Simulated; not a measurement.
# NH, a composed functional: a self-consistent calculation at fixed positions

Program: an electronic-structure code (development build), plane waves with its own PAW datasets. The system is an isolated atom, molecule or cluster in a periodic box.

## Input

Lengths are in Å, energies in eV and positions fractional. Keys for the starting density, mixing and convergence are left out.

```yaml
crystal:
  lattice:
    - [7.774828, 0.0, 0.0]
    - [0.0, 7.975078, 0.0]
    - [0.0, 0.0, 7.972164]
  atoms:
    - { symbol: "N", position: [0.541495176, 0.452486448, 0.518975089], spin: 2.0 }
    - { symbol: H, position: [0.458504824, 0.547513552, 0.481024911] }
kpoints:
  mp_grid: { grid: [1, 1, 1], shift: [0.0, 0.0, 0.0] }
magnetization:
  spin_polarized: true
scf:
  occupations: { method: fermi_dirac, width: 0.0545 }
hamiltonian:
  pseudopotentials: { kind: paw }
  xc: { exchange: rpw86, correlation: lda }
basis:
  ecutwfc: 420
```

## Result

- Free energy: -408.5577 eV per cell, -204.2788 eV per atom (its zero depends on the PAW datasets)
- Energy extrapolated to zero smearing: -408.5577 eV per cell
- Valence electrons: 6
- k-points at the start of the run: 1
- Spin: collinear
- Total spin moment of the cell: about 2.0 μB

Electrons near each atom are the smooth valence density's integral over a sphere (radii in Å: N 1.02, H 0.66). The spheres may overlap, only waves up to 11 Å⁻¹ are summed, and the values aren't ionic charges. The spin moments are the program's own, from other spheres that don't overlap.

| Atom | Electrons | Spin moment, μB |
|---|---|---|
| N 1 | 4.47 | 0.52 |
| H 2 | 0.94 | -0.01 |

Long-wave Fourier components of the smooth valence density, as its integral over the cell times exp(-iG·r), in electrons:

| h k l | d, Å | Re | Im |
|---|---|---|---|
| 0 1 0 | 7.975 | -5.34 | -1.25 |
| 0 0 1 | 7.972 | -5.56 | 0.51 |
| 1 0 0 | 7.775 | -5.38 | 1.09 |
| 0 1 1 | 5.638 | 5.16 | 0.71 |
| 0 1 -1 | 5.638 | 4.76 | 1.60 |
| 1 1 0 | 5.567 | 5.23 | 0.15 |
| 1 -1 0 | 5.567 | 4.37 | -2.07 |
| 1 0 1 | 5.566 | 4.83 | -1.46 |
| 1 0 -1 | 5.566 | 5.18 | -0.56 |
| 1 1 1 | 4.564 | -4.89 | 0.30 |
| 1 1 -1 | 4.564 | -4.85 | -0.58 |
| 1 -1 1 | 4.564 | -3.74 | 2.26 |
| 1 -1 -1 | 4.564 | -4.41 | 1.56 |
| 0 2 0 | 3.987 | 3.77 | 1.91 |

This state isn't known to be the ground state.
